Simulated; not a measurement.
# PdF6Ca, r2SCAN: a self-consistent calculation at fixed positions

Program: an electronic-structure code (development build), plane waves with its own PAW datasets. The cell is a known structure type with other elements put in, at an estimated volume. It was generated, and needn't be a real material.

## Input

Lengths are in Å, energies in eV and positions fractional. Keys for the starting density, mixing and convergence are left out.

```yaml
crystal:
  lattice:
    - [5.206131, 0.0, 0.0]
    - [-2.603065, 4.508648, 0.0]
    - [-2.603065, 1.502883, 4.894826]
  atoms:
    - { symbol: Pd, position: [0.0, 0.0, 0.0] }
    - { symbol: F, position: [0.245, 0.095, 0.79] }
    - { symbol: F, position: [0.905, 0.36, 0.79] }
    - { symbol: F, position: [0.64, 0.755, 0.79] }
    - { symbol: F, position: [0.755, 0.905, 0.21] }
    - { symbol: F, position: [0.095, 0.64, 0.21] }
    - { symbol: F, position: [0.36, 0.245, 0.21] }
    - { symbol: Ca, position: [0.5, 0.5, 0.5] }
kpoints:
  mp_grid: { grid: [4, 4, 4], shift: [0.0, 0.0, 0.0] }
magnetization:
  spin_polarized: false
scf:
  occupations: { method: tetrahedron }
  lower_state_search: "off"
hamiltonian:
  pseudopotentials: { kind: paw }
  xc: r2scan
basis:
  ecutwfc: 500
```

## Result

- Free energy: -13668.5767 eV per cell, -1708.5721 eV per atom (its zero depends on the PAW datasets)
- Valence electrons: 70
- k-points at the start of the run: 14
- Spin: not polarised

Electrons near each atom are the smooth valence density's integral over a sphere (radii in Å: Pd 1.40, F 0.96, Ca 1.40). The spheres may overlap, only waves up to 11 Å⁻¹ are summed, and the values aren't ionic charges.

| Atom | Electrons |
|---|---|
| Pd 1 | 18.38 |
| F 2 | 6.75 |
| F 3 | 6.75 |
| F 4 | 6.75 |
| F 5 | 6.75 |
| F 6 | 6.75 |
| F 7 | 6.75 |
| Ca 8 | 8.56 |

Long-wave Fourier components of the smooth valence density, as its integral over the cell times exp(-iG·r), in electrons:

| h k l | d, Å | Re | Im |
|---|---|---|---|
| 0 0 1 | 4.895 | 16.8 | 0.00 |
| 0 1 0 | 4.310 | 9.57 | 0.00 |
| 1 -1 -1 | 4.310 | 9.57 | 0.00 |
| 1 0 0 | 4.310 | 9.57 | 0.00 |
| 0 1 1 | 3.842 | 24.3 | 0.00 |
| 1 0 -1 | 3.842 | 24.3 | 0.00 |
| 1 -1 0 | 3.842 | 24.3 | 0.00 |
| 0 1 -1 | 2.847 | 13.3 | 0.00 |
| 1 0 1 | 2.847 | 13.3 | 0.00 |
| 1 -1 -2 | 2.847 | 13.3 | 0.00 |
| 1 -2 -1 | 2.603 | 0.78 | 0.00 |
| 1 1 0 | 2.603 | 0.78 | 0.00 |
| 2 -1 -1 | 2.603 | 0.78 | 0.00 |
| 0 1 2 | 2.461 | 4.41 | 0.00 |

This state isn't known to be the ground state.
